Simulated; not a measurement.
# H4O4Pb4Br4F, PBE: a self-consistent calculation at fixed positions

Program: an electronic-structure code (development build), plane waves with its own PAW datasets. The cell is a crystal's, with a point defect. It was generated, and needn't be a real material.

## Input

Lengths are in Å, energies in eV and positions fractional. Keys for the starting density, mixing and convergence are left out.

```yaml
crystal:
  lattice:
    - [7.655028, 0.083456, -0.175765]
    - [0.046163, 4.025629, 0.008804]
    - [-0.238323, 0.021581, 10.324762]
  atoms:
    - { symbol: H, position: [0.300005, 0.264239, 0.386004] }
    - { symbol: H, position: [0.19771, 0.741085, 0.89085] }
    - { symbol: H, position: [0.784756, 0.28223, 0.111387] }
    - { symbol: H, position: [0.699597, 0.728619, 0.606562] }
    - { symbol: O, position: [0.358987, 0.230128, 0.459546] }
    - { symbol: O, position: [0.117944, 0.720756, 0.962547] }
    - { symbol: O, position: [0.865637, 0.233572, 0.033014] }
    - { symbol: O, position: [0.621397, 0.740187, 0.545569] }
    - { symbol: Pb, position: [0.202224, 0.269257, 0.092527] }
    - { symbol: Pb, position: [0.318113, 0.753599, 0.585399] }
    - { symbol: Pb, position: [0.706561, 0.24688, 0.414689] }
    - { symbol: Pb, position: [0.81585, 0.716224, 0.908636] }
    - { symbol: Br, position: [0.052071, 0.761226, 0.32449] }
    - { symbol: Br, position: [0.456415, 0.254164, 0.826256] }
    - { symbol: Br, position: [0.538607, 0.75503, 0.18722] }
    - { symbol: Br, position: [0.945958, 0.2408, 0.679766] }
    - { symbol: F, position: [0.409165, 0.784676, 0.987152] }
kpoints:
  mp_grid: { grid: [3, 5, 2], shift: [0.5, 0.5, 0.0] }
magnetization:
  spin_polarized: false
scf:
  occupations: { method: gaussian, width: 0.0935 }
  lower_state_search: "off"
hamiltonian:
  pseudopotentials: { kind: paw }
  xc: pbe
basis:
  ecutwfc: 420
```

## Result

- Free energy: -61902.3830 eV per cell, -3641.3166 eV per atom (its zero depends on the PAW datasets)
- Energy extrapolated to zero smearing: -61902.3598 eV per cell
- Valence electrons: 119
- k-points at the start of the run: 16
- Spin: not polarised

Electrons near each atom are the smooth valence density's integral over a sphere (radii in Å: H 0.66, O 0.95, Pb 1.40, Br 1.40, F 0.96). The spheres may overlap, only waves up to 11 Å⁻¹ are summed, and the values aren't ionic charges.

| Atom | Electrons |
|---|---|
| H 1 | 1.34 |
| H 2 | 1.00 |
| H 3 | 0.85 |
| H 4 | 1.43 |
| O 5 | 5.89 |
| O 6 | 5.81 |
| O 7 | 5.72 |
| O 8 | 5.92 |
| Pb 9 | 11.77 |
| Pb 10 | 11.81 |
| Pb 11 | 11.74 |
| Pb 12 | 11.84 |
| Br 13 | 6.04 |
| Br 14 | 5.99 |
| Br 15 | 6.00 |
| Br 16 | 6.04 |
| F 17 | 6.62 |

Long-wave Fourier components of the smooth valence density, as its integral over the cell times exp(-iG·r), in electrons:

| h k l | d, Å | Re | Im |
|---|---|---|---|
| 0 0 1 | 10.316 | 6.20 | 0.69 |
| 1 0 0 | 7.647 | -5.57 | -3.67 |
| 1 0 -1 | 6.284 | 16.2 | -3.23 |
| 1 0 1 | 6.012 | 12.8 | -4.08 |
| 0 0 2 | 5.158 | 32.3 | 1.75 |
| 1 0 -2 | 4.371 | 14.0 | -5.19 |
| 1 0 2 | 4.188 | -23.1 | -1.47 |
| 0 1 0 | 4.025 | -1.19 | 5.78 |
| 2 0 0 | 3.824 | -14.4 | 9.24 |
| 0 1 1 | 3.756 | -13.8 | 4.15 |
| 0 1 -1 | 3.743 | 8.94 | 6.43 |
| 2 0 -1 | 3.640 | 17.9 | 2.95 |
| 1 1 0 | 3.595 | 1.33 | -6.39 |
| 2 0 1 | 3.533 | -10.5 | 7.20 |

This state isn't known to be the ground state.
